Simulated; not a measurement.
# SrO6B2Sn, PBE: a self-consistent calculation at fixed positions

Program: an electronic-structure code (development build), plane waves with its own PAW datasets. The cell is a crystal's, with a point defect. It was generated, and needn't be a real material.

## Input

Lengths are in Å, energies in eV and positions fractional. Keys for the starting density, mixing and convergence are left out.

```yaml
crystal:
  lattice:
    - [2.500239, 4.439039, -0.021659]
    - [-2.533567, 4.458282, -0.00614]
    - [-2.540013, 1.474349, 5.778161]
  atoms:
    - { symbol: Sr, position: [0.021681, 0.984383, 0.015925] }
    - { symbol: O, position: [0.418967, 0.216331, 0.758764] }
    - { symbol: O, position: [0.288526, 0.763288, 0.736826] }
    - { symbol: O, position: [0.971106, 0.532049, 0.767603] }
    - { symbol: B, position: [0.552627, 0.749267, 0.25809] }
    - { symbol: O, position: [0.677998, 0.252976, 0.271491] }
    - { symbol: O, position: [0.06063, 0.397195, 0.242235] }
    - { symbol: B, position: [0.253045, 0.501051, 0.758109] }
    - { symbol: O, position: [0.771074, 0.506105, 0.210519] }
    - { symbol: Sn, position: [0.462132, 0.06634, 0.517989] }
kpoints:
  mp_grid: { grid: [4, 5, 3], shift: [0.5, 0.5, 0.5] }
magnetization:
  spin_polarized: false
scf:
  occupations: { method: fermi_dirac }
  lower_state_search: "off"
hamiltonian:
  pseudopotentials: { kind: paw }
  xc: pbe
basis:
  ecutwfc: 420
```

## Result

- Free energy: -13277.4664 eV per cell, -1327.7466 eV per atom (its zero depends on the PAW datasets)
- Energy extrapolated to zero smearing: -13277.4568 eV per cell
- Valence electrons: 66
- k-points at the start of the run: 30
- Spin: not polarised

Electrons near each atom are the smooth valence density's integral over a sphere (radii in Å: Sr 1.40, O 0.95, B 1.15, Sn 1.40). The spheres may overlap, only waves up to 11 Å⁻¹ are summed, and the values aren't ionic charges.

| Atom | Electrons |
|---|---|
| Sr 1 | 8.08 |
| O 2 | 6.04 |
| O 3 | 5.82 |
| O 4 | 5.84 |
| B 5 | 3.57 |
| O 6 | 5.64 |
| O 7 | 6.07 |
| B 8 | 5.89 |
| O 9 | 6.31 |
| Sn 10 | 12.40 |

Long-wave Fourier components of the smooth valence density, as its integral over the cell times exp(-iG·r), in electrons:

| h k l | d, Å | Re | Im |
|---|---|---|---|
| 0 0 1 | 5.775 | -2.51 | 1.05 |
| 1 1 0 | 4.315 | -9.04 | -0.16 |
| 0 1 1 | 4.263 | -11.7 | 8.35 |
| 1 0 0 | 4.226 | -2.98 | -3.63 |
| 1 1 1 | 3.947 | 3.67 | -6.67 |
| 0 1 0 | 3.916 | 0.98 | -8.06 |
| 1 0 -1 | 3.913 | 0.52 | 5.63 |
| 1 1 -1 | 3.113 | 19.2 | 0.67 |
| 0 1 2 | 3.088 | 24.9 | 0.50 |
| 1 0 1 | 3.062 | 27.5 | -1.30 |
| 0 0 2 | 2.887 | -15.5 | -2.83 |
| 1 0 -2 | 2.725 | -3.36 | -1.70 |
| 1 1 2 | 2.725 | -1.59 | 2.53 |
| 0 1 -1 | 2.718 | 1.36 | -0.05 |

This state isn't known to be the ground state.
